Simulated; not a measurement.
# SbNiHo, PBE: a self-consistent calculation at fixed positions

Program: an electronic-structure code (development build), plane waves with its own PAW datasets. The cell is a known structure type with other elements put in, then strained and with its atoms displaced. It was generated, and needn't be a real material.

## Input

Lengths are in Å, energies in eV and positions fractional. Keys for the starting density, mixing and convergence are left out.

```yaml
crystal:
  lattice:
    - [-0.031279, 3.136215, 3.111321]
    - [3.155775, -0.021938, 3.101981]
    - [3.149796, 3.120896, -0.01596]
  atoms:
    - { symbol: Sb, position: [0.03865, 0.942577, 0.979041] }
    - { symbol: Ni, position: [0.262072, 0.196556, 0.28806] }
    - { symbol: Ho, position: [0.497732, 0.472453, 0.511416] }
kpoints:
  mp_grid: { grid: [5, 5, 5], shift: [0.0, 0.0, 0.5] }
magnetization:
  spin_polarized: true
scf:
  occupations: { method: fermi_dirac }
hamiltonian:
  pseudopotentials: { kind: paw }
  xc: pbe
basis:
  ecutwfc: 420
```

## Result

- Free energy: -23645.7113 eV per cell, -7881.9038 eV per atom (its zero depends on the PAW datasets)
- Energy extrapolated to zero smearing: -23645.6712 eV per cell
- Valence electrons: 54
- k-points at the start of the run: 63
- Spin: collinear
- Total spin moment of the cell: about 3.8 μB

Electrons near each atom are the smooth valence density's integral over a sphere (radii in Å: Sb 1.40, Ni 1.38, Ho 1.40). The spheres may overlap, only waves up to 11 Å⁻¹ are summed, and the values aren't ionic charges. The spin moments are the program's own, from other spheres that don't overlap.

| Atom | Electrons | Spin moment, μB |
|---|---|---|
| Sb 1 | 13.30 | 0.00 |
| Ni 2 | 17.85 | 0.07 |
| Ho 3 | 19.02 | 3.72 |

Long-wave Fourier components of the smooth valence density, as its integral over the cell times exp(-iG·r), in electrons:

| h k l | d, Å | Re | Im |
|---|---|---|---|
| 1 0 0 | 3.648 | -6.34 | -17.5 |
| 0 1 0 | 3.633 | -0.43 | -13.0 |
| 0 0 1 | 3.624 | -8.48 | -12.0 |
| 1 1 1 | 3.600 | -5.40 | 15.6 |
| 0 1 1 | 3.168 | 8.15 | 4.47 |
| 1 0 1 | 3.139 | 9.79 | 2.51 |
| 1 1 0 | 3.115 | 9.26 | 0.07 |
| 1 -1 0 | 2.243 | 26.4 | -10.0 |
| 1 0 -1 | 2.230 | 27.9 | 0.36 |
| 1 1 2 | 2.217 | 27.6 | 0.42 |
| 0 1 -1 | 2.213 | 26.0 | 10.2 |
| 1 2 1 | 2.212 | 25.9 | 10.7 |
| 2 1 1 | 2.209 | 28.1 | 0.76 |
| 1 -1 -1 | 1.916 | -3.01 | 6.95 |

This state isn't known to be the ground state. An open f shell has many self-consistent states, and a run often ends in a higher one.
